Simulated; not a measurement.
# Pd4S8, a composed functional: a self-consistent calculation at fixed positions

Program: an electronic-structure code (development build), plane waves with its own PAW datasets. The cell is a known structure type with other elements put in, at an estimated volume. It was generated, and needn't be a real material.

## Input

Lengths are in Å, energies in eV and positions fractional. Keys for the starting density, mixing and convergence are left out.

```yaml
crystal:
  lattice:
    - [5.699042, 0.0, 0.0]
    - [0.0, 5.699042, 0.0]
    - [0.0, 0.0, 5.699042]
  atoms:
    - { symbol: Pd, position: [0.0, 0.0, 0.0] }
    - { symbol: Pd, position: [0.5, 0.0, 0.5] }
    - { symbol: Pd, position: [0.5, 0.5, 0.0] }
    - { symbol: Pd, position: [0.0, 0.5, 0.5] }
    - { symbol: S, position: [0.384, 0.384, 0.384] }
    - { symbol: S, position: [0.116, 0.616, 0.884] }
    - { symbol: S, position: [0.884, 0.116, 0.616] }
    - { symbol: S, position: [0.616, 0.884, 0.116] }
    - { symbol: S, position: [0.616, 0.616, 0.616] }
    - { symbol: S, position: [0.884, 0.384, 0.116] }
    - { symbol: S, position: [0.116, 0.884, 0.384] }
    - { symbol: S, position: [0.384, 0.116, 0.884] }
kpoints:
  mp_grid: { grid: [3, 3, 3], shift: [0.5, 0.5, 0.5] }
magnetization:
  spin_polarized: false
scf:
  occupations: { method: fermi_dirac }
  lower_state_search: "off"
hamiltonian:
  pseudopotentials: { kind: paw }
  xc:
    exchange: { pbe: { weight: 1.0, kappa: 0.542, mu: 0.2148 } }
    correlation: pbe
basis:
  ecutwfc: 420
```

## Result

- Free energy: -35038.4688 eV per cell, -2919.8724 eV per atom (its zero depends on the PAW datasets)
- Energy extrapolated to zero smearing: -35038.3731 eV per cell
- Valence electrons: 120
- k-points at the start of the run: 4
- Spin: not polarised

Electrons near each atom are the smooth valence density's integral over a sphere (radii in Å: Pd 1.40, S 1.32). The spheres may overlap, only waves up to 11 Å⁻¹ are summed, and the values aren't ionic charges.

| Atom | Electrons |
|---|---|
| Pd 1 | 17.68 |
| Pd 2 | 17.68 |
| Pd 3 | 17.68 |
| Pd 4 | 17.68 |
| S 5 | 5.45 |
| S 6 | 5.45 |
| S 7 | 5.45 |
| S 8 | 5.45 |
| S 9 | 5.45 |
| S 10 | 5.45 |
| S 11 | 5.45 |
| S 12 | 5.45 |

Long-wave Fourier components of the smooth valence density, as the integral over the cell of the density times exp(-iG·r), in electrons:

| h k l | d, Å | Re | Im |
|---|---|---|---|
| 1 1 1 | 3.290 | 39.9 | 0.00 |
| 1 1 -1 | 3.290 | 39.9 | 0.00 |
| 1 -1 1 | 3.290 | 39.9 | 0.00 |
| 1 -1 -1 | 3.290 | 39.9 | 0.00 |
| 0 0 2 | 2.849 | 46.5 | 0.00 |
| 0 2 0 | 2.849 | 46.5 | 0.00 |
| 2 0 0 | 2.849 | 46.5 | 0.00 |
| 0 2 1 | 2.549 | 9.67 | 0.00 |
| 0 2 -1 | 2.549 | -9.67 | 0.00 |
| 1 0 2 | 2.549 | 9.67 | 0.00 |
| 1 0 -2 | 2.549 | -9.67 | 0.00 |
| 2 1 0 | 2.549 | 9.67 | 0.00 |
| 2 -1 0 | 2.549 | -9.67 | 0.00 |
| 1 2 1 | 2.327 | -5.68 | 0.00 |

This state isn't known to be the ground state.
